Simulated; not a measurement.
# O3Ni2Ta, HSE06: a self-consistent calculation at fixed positions

Program: an electronic-structure code (development build), plane waves with its own PAW datasets. The cell is a crystal's, with a point defect. It was generated, and needn't be a real material.

## Input

Lengths are in Å, energies in eV and positions fractional. Keys for the starting density, mixing and convergence are left out.

```yaml
crystal:
  lattice:
    - [2.482359, 4.452502, -0.072193]
    - [-2.476753, 4.449266, 0.029015]
    - [-0.068055, -0.016763, 3.343205]
  atoms:
    - { symbol: O, position: [0.342456, 0.325737, 0.49102] }
    - { symbol: Ni, position: [0.654903, 0.674703, 0.482036], spin: 2.0 }
    - { symbol: Ta, position: [0.995302, 0.007888, 0.001516] }
    - { symbol: O, position: [0.495855, 0.501328, 0.011562] }
    - { symbol: Ni, position: [0.493866, 0.002569, 0.018283], spin: 2.0 }
    - { symbol: O, position: [0.001279, 0.503467, 0.004876] }
kpoints:
  mp_grid: { grid: [4, 4, 5], shift: [0, 0, 0] }
magnetization:
  spin_polarized: true
scf:
  occupations: { method: fermi_dirac, width: 0.0265 }
hamiltonian:
  pseudopotentials: { kind: paw }
  xc: hse06
basis:
  ecutwfc: 420
```

## Result

- Free energy: -23298.7931 eV per cell, -3883.1322 eV per atom (its zero depends on the PAW datasets)
- Energy extrapolated to zero smearing: -23298.7921 eV per cell
- Valence electrons: 67
- k-points at the start of the run: 42
- Spin: collinear
- Total spin moment of the cell: about 0.5 μB

Electrons near each atom are the smooth valence density's integral over a sphere (radii in Å: O 0.95, Ni 1.38, Ta 1.40). The spheres may overlap, only waves up to 11 Å⁻¹ are summed, and the values aren't ionic charges. The spin moments are the program's own, from other spheres that don't overlap.

| Atom | Electrons | Spin moment, μB |
|---|---|---|
| O 1 | 5.30 | -1.07 |
| Ni 2 | 17.60 | 1.19 |
| Ta 3 | 10.61 | -0.02 |
| O 4 | 5.50 | -0.21 |
| Ni 5 | 17.94 | 0.83 |
| O 6 | 5.47 | -0.19 |

Long-wave Fourier components of the smooth valence density, as its integral over the cell times exp(-iG·r), in electrons:

| h k l | d, Å | Re | Im |
|---|---|---|---|
| 1 1 0 | 4.451 | -16.7 | -9.42 |
| 1 0 0 | 4.332 | -18.2 | 7.92 |
| 0 1 0 | 4.328 | 4.53 | 8.69 |
| 0 0 1 | 3.341 | 11.9 | -4.08 |
| 1 0 -1 | 2.699 | 1.13 | -10.2 |
| 0 1 1 | 2.685 | 18.8 | -8.53 |
| 1 1 -1 | 2.685 | 1.95 | 5.39 |
| 1 1 1 | 2.659 | -0.37 | 9.51 |
| 0 1 -1 | 2.606 | 16.3 | -7.61 |
| 1 0 1 | 2.595 | 2.91 | -4.99 |
| 2 1 0 | 2.547 | 25.9 | 1.73 |
| 1 2 0 | 2.545 | 8.95 | -1.05 |
| 1 -1 0 | 2.478 | 8.54 | 1.06 |
| 2 2 0 | 2.225 | 14.4 | 7.03 |

This state isn't known to be the ground state.
